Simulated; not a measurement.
# ErBr2, PBE: a self-consistent calculation at fixed positions

Program: an electronic-structure code (development build), plane waves with its own PAW datasets. The system is an isolated atom, molecule or cluster in a periodic box.

## Input

Lengths are in Å, energies in eV and positions fractional. Keys for the starting density, mixing and convergence are left out.

```yaml
crystal:
  lattice:
    - [13.993345, 0.0, 0.0]
    - [0.0, 13.993345, 0.0]
    - [0.0, 0.0, 13.993345]
  atoms:
    - { symbol: Er, position: [0.5, 0.5, 0.5] }
    - { symbol: Br, position: [0.5, 0.5, 0.712079792] }
    - { symbol: Br, position: [0.5, 0.5, 0.287920208] }
kpoints:
  mp_grid: { grid: [1, 1, 1], shift: [0.0, 0.0, 0.0] }
magnetization:
  spin_polarized: false
scf:
  occupations: { method: fermi_dirac }
  lower_state_search: "off"
hamiltonian:
  pseudopotentials: { kind: paw }
  xc: pbe
basis:
  ecutwfc: 420
```

## Result

- Free energy: -17655.0808 eV per cell, -5885.0269 eV per atom (its zero depends on the PAW datasets)
- Energy extrapolated to zero smearing: -17654.7931 eV per cell
- Valence electrons: 36
- k-points at the start of the run: 1
- Spin: not polarised

Electrons near each atom are the smooth valence density's integral over a sphere (radii in Å: Er 1.40, Br 1.40). The spheres may overlap, only waves up to 11 Å⁻¹ are summed, and the values aren't ionic charges.

| Atom | Electrons |
|---|---|
| Er 1 | 19.87 |
| Br 2 | 6.01 |
| Br 3 | 6.01 |

Long-wave Fourier components of the smooth valence density, as its integral over the cell times exp(-iG·r), in electrons:

| h k l | d, Å | Re | Im |
|---|---|---|---|
| 0 0 1 | 13.993 | -24.0 | 0.00 |
| 0 1 0 | 13.993 | -34.9 | 0.00 |
| 1 0 0 | 13.993 | -34.9 | 0.00 |
| 0 1 1 | 9.895 | 23.5 | 0.00 |
| 0 1 -1 | 9.895 | 23.5 | 0.00 |
| 1 0 1 | 9.895 | 23.5 | 0.00 |
| 1 0 -1 | 9.895 | 23.5 | 0.00 |
| 1 1 0 | 9.895 | 33.9 | 0.00 |
| 1 -1 0 | 9.895 | 33.9 | 0.00 |
| 1 1 1 | 8.079 | -23.0 | 0.00 |
| 1 1 -1 | 8.079 | -23.0 | 0.00 |
| 1 -1 1 | 8.079 | -23.0 | 0.00 |
| 1 -1 -1 | 8.079 | -23.0 | 0.00 |
| 0 0 2 | 6.997 | 8.13 | 0.00 |

This state isn't known to be the ground state.
